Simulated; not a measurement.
# TbO2, PBE +U: a self-consistent calculation at fixed positions

Program: an electronic-structure code (development build), plane waves with its own PAW datasets. The cell is a known structure type with other elements put in, at an estimated volume. It was generated, and needn't be a real material.

## Input

Lengths are in Å, energies in eV and positions fractional. Keys for the starting density, mixing and convergence are left out.

```yaml
crystal:
  lattice:
    - [0.0, 2.53097371, 2.53097371]
    - [2.53097371, 0.0, 2.53097371]
    - [2.53097371, 2.53097371, 0.0]
  atoms:
    - { symbol: Tb, position: [0.0, 0.0, 0.0], spin: 6.0 }
    - { symbol: O, position: [0.25, 0.25, 0.25] }
    - { symbol: O, position: [0.75, 0.75, 0.75] }
kpoints:
  mp_grid: { grid: [6, 6, 6], shift: [0.0, 0.0, 0.0] }
magnetization:
  spin_polarized: true
scf:
  occupations: { method: gaussian, width: 0.0189 }
hamiltonian:
  pseudopotentials: { kind: paw }
  xc: pbe
  hubbard:
    sites: [{ species: Tb, l: f, u_eff: 4.55 }]
    projectors: all-electron-ortho-atomic
basis:
  ecutwfc: 420
```

## Result

- Free energy: -11080.8569 eV per cell, -3693.6190 eV per atom (its zero depends on the PAW datasets)
- Energy extrapolated to zero smearing: -11080.8569 eV per cell
- Valence electrons: 31
- k-points at the start of the run: 16
- Spin: collinear
- Total spin moment of the cell: about 7.0 μB

Electrons near each atom are the smooth valence density's integral over a sphere (radii in Å: Tb 1.40, O 0.95). The spheres may overlap, only waves up to 11 Å⁻¹ are summed, and the values aren't ionic charges. The spin moments are the program's own, from other spheres that don't overlap.

| Atom | Electrons | Spin moment, μB |
|---|---|---|
| Tb 1 | 17.17 | 6.45 |
| O 2 | 5.82 | 0.21 |
| O 3 | 5.82 | 0.21 |

Eigenvalues of the Hubbard occupation matrices (spin up; spin down):

- Tb 1 4f: 1.00 1.00 1.00 1.00 1.00 1.00 1.00; 0.03 0.03 0.03 0.08 0.08 0.08 0.26

Long-wave Fourier components of the smooth valence density, as its integral over the cell times exp(-iG·r), in electrons:

| h k l | d, Å | Re | Im |
|---|---|---|---|
| 0 0 1 | 2.922 | 11.2 | 0.00 |
| 0 1 0 | 2.922 | 11.2 | 0.00 |
| 1 0 0 | 2.922 | 11.2 | 0.00 |
| 1 1 1 | 2.922 | 11.2 | 0.00 |
| 0 1 1 | 2.531 | 1.75 | 0.00 |
| 1 0 1 | 2.531 | 1.75 | 0.00 |
| 1 1 0 | 2.531 | 1.75 | 0.00 |
| 0 1 -1 | 1.790 | 11.4 | 0.00 |
| 1 0 -1 | 1.790 | 11.4 | 0.00 |
| 1 1 2 | 1.790 | 11.4 | 0.00 |
| 1 2 1 | 1.790 | 11.4 | 0.00 |
| 1 -1 0 | 1.790 | 11.4 | 0.00 |
| 2 1 1 | 1.790 | 11.4 | 0.00 |
| 0 1 2 | 1.526 | 4.61 | 0.00 |

This state isn't known to be the ground state. An open f shell has many self-consistent states, and a run often ends in a higher one.
